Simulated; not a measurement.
# Se8P2Ag5Pb, r2SCAN: a self-consistent calculation at fixed positions

Program: an electronic-structure code (development build), plane waves with its own PAW datasets. The cell is a crystal's, with a point defect. It was generated, and needn't be a real material.

## Input

Lengths are in Å, energies in eV and positions fractional. Keys for the starting density, mixing and convergence are left out.

```yaml
crystal:
  lattice:
    - [7.639716, 0.167635, -0.182467]
    - [0.1452, 6.786441, 0.231104]
    - [-0.15138, 0.221353, 6.508781]
  atoms:
    - { symbol: Se, position: [0.505078, 0.36249, 0.120769] }
    - { symbol: Se, position: [0.008242, 0.632144, 0.639418] }
    - { symbol: Se, position: [0.255668, 0.135565, 0.626731] }
    - { symbol: Se, position: [0.251958, 0.882067, 0.134378] }
    - { symbol: Se, position: [0.744813, 0.139504, 0.631555] }
    - { symbol: Se, position: [0.753661, 0.870335, 0.134256] }
    - { symbol: P, position: [0.508252, 0.67046, 0.008098] }
    - { symbol: P, position: [0.007924, 0.326218, 0.478731] }
    - { symbol: Ag, position: [0.49982, 0.360416, 0.488001] }
    - { symbol: Ag, position: [0.995816, 0.648572, 0.987305] }
    - { symbol: Se, position: [0.506631, 0.671879, 0.662157] }
    - { symbol: Se, position: [0.012429, 0.307602, 0.145647] }
    - { symbol: Pb, position: [0.244402, 0.176368, 0.990032] }
    - { symbol: Ag, position: [0.249339, 0.827837, 0.482806] }
    - { symbol: Ag, position: [0.738647, 0.175981, 0.973206] }
    - { symbol: Ag, position: [0.75725, 0.838132, 0.470243] }
kpoints:
  mp_grid: { grid: [3, 3, 3], shift: [0.5, 0.5, 0.5] }
magnetization:
  spin_polarized: false
scf:
  occupations: { method: cold, width: 0.0888 }
  lower_state_search: "off"
hamiltonian:
  pseudopotentials: { kind: paw }
  xc: r2scan
basis:
  ecutwfc: 500
```

## Result

- Free energy: -95274.4768 eV per cell, -5954.6548 eV per atom (its zero depends on the PAW datasets)
- Energy extrapolated to zero smearing: -95274.4775 eV per cell
- Valence electrons: 247
- k-points at the start of the run: 14
- Spin: not polarised

Electrons near each atom are the smooth valence density's integral over a sphere (radii in Å: Se 1.40, P 1.39, Ag 1.40, Pb 1.40). The spheres may overlap, only waves up to 11 Å⁻¹ are summed, and the values aren't ionic charges.

| Atom | Electrons |
|---|---|
| Se 1 | 15.50 |
| Se 2 | 15.37 |
| Se 3 | 15.39 |
| Se 4 | 15.69 |
| Se 5 | 15.40 |
| Se 6 | 15.56 |
| P 7 | 4.68 |
| P 8 | 4.57 |
| Ag 9 | 18.32 |
| Ag 10 | 18.31 |
| Se 11 | 15.34 |
| Se 12 | 15.63 |
| Pb 13 | 12.80 |
| Ag 14 | 18.51 |
| Ag 15 | 18.61 |
| Ag 16 | 18.54 |

Long-wave Fourier components of the smooth valence density, as its integral over the cell times exp(-iG·r), in electrons:

| h k l | d, Å | Re | Im |
|---|---|---|---|
| 1 0 0 | 7.628 | -0.83 | 4.98 |
| 0 1 0 | 6.769 | 13.7 | 1.70 |
| 0 0 1 | 6.492 | -3.52 | -0.59 |
| 1 1 0 | 5.182 | 5.19 | 20.0 |
| 1 0 -1 | 5.069 | 23.3 | 7.62 |
| 1 -1 0 | 4.952 | -2.00 | -14.9 |
| 0 1 1 | 4.857 | -3.64 | -26.1 |
| 1 0 1 | 4.827 | 19.9 | 4.82 |
| 0 1 -1 | 4.531 | -1.71 | -15.8 |
| 1 -1 -1 | 4.105 | -14.1 | 10.9 |
| 1 1 1 | 4.089 | -9.81 | -0.69 |
| 1 1 -1 | 4.011 | -5.62 | 2.25 |
| 2 0 0 | 3.814 | -18.8 | -5.31 |
| 1 -1 1 | 3.788 | -12.6 | -8.02 |

This state isn't known to be the ground state.
